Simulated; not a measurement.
# Pd2Co4, r2SCANh: a self-consistent calculation at fixed positions

Program: an electronic-structure code (development build), plane waves with its own PAW datasets. The cell is a known structure type with other elements put in, at an estimated volume. It was generated, and needn't be a real material.

## Input

Lengths are in Å, energies in eV and positions fractional. Keys for the starting density, mixing and convergence are left out.

```yaml
crystal:
  lattice:
    - [0.0, 3.378451, 3.378451]
    - [3.378451, 0.0, 3.378451]
    - [3.378451, 3.378451, 0.0]
  atoms:
    - { symbol: Pd, position: [0.0, 0.0, 0.0] }
    - { symbol: Pd, position: [0.25, 0.25, 0.25] }
    - { symbol: Co, position: [0.625, 0.625, 0.625] }
    - { symbol: Co, position: [0.125, 0.625, 0.625] }
    - { symbol: Co, position: [0.625, 0.625, 0.125] }
    - { symbol: Co, position: [0.625, 0.125, 0.625] }
kpoints:
  mp_grid: { grid: [3, 3, 3], shift: [0, 0, 0] }
magnetization:
  spin_polarized: false
scf:
  occupations: { method: cold, width: 0.0765 }
hamiltonian:
  pseudopotentials: { kind: paw }
  xc: r2scanh
basis:
  ecutwfc: 500
```

## Result

The hybrid ran on the mesh above. Its free energy and density were then corrected to a 5×5×5 mesh, by adding the change that an r2SCAN run showed between the two meshes.

- Free energy: -34486.3367 eV per cell, -5747.7228 eV per atom (its zero depends on the PAW datasets)
- Valence electrons: 104
- k-points at the start of the run: 4
- Spin: not polarised

Electrons near each atom are the smooth valence density's integral over a sphere (radii in Å: Pd 1.40, Co 1.39). The spheres may overlap, only waves up to 11 Å⁻¹ are summed, and the values aren't ionic charges.

| Atom | Electrons |
|---|---|
| Pd 1 | 17.32 |
| Pd 2 | 17.32 |
| Co 3 | 16.78 |
| Co 4 | 16.78 |
| Co 5 | 16.78 |
| Co 6 | 16.78 |

Long-wave Fourier components of the smooth valence density, as its integral over the cell times exp(-iG·r), in electrons:

| h k l | d, Å | Re | Im |
|---|---|---|---|
| 0 1 0 | 3.901 | -6.09 | 6.09 |
| 1 0 0 | 3.901 | -6.09 | 6.09 |
| 1 1 1 | 3.901 | -6.09 | -6.09 |
| 0 0 1 | 3.901 | -6.09 | 6.09 |
| 1 1 2 | 2.389 | 18.7 | 0.00 |
| 1 2 1 | 2.389 | 18.7 | 0.00 |
| 1 -1 0 | 2.389 | 18.7 | 0.00 |
| 2 1 1 | 2.389 | 18.7 | 0.00 |
| 0 1 -1 | 2.389 | 18.7 | 0.00 |
| 1 0 -1 | 2.389 | 18.7 | 0.00 |
| 0 2 1 | 2.037 | 21.3 | 21.3 |
| 1 2 2 | 2.037 | 21.3 | -21.3 |
| 2 0 1 | 2.037 | 21.3 | 21.3 |
| 2 1 2 | 2.037 | 21.3 | -21.3 |

This state isn't known to be the ground state.
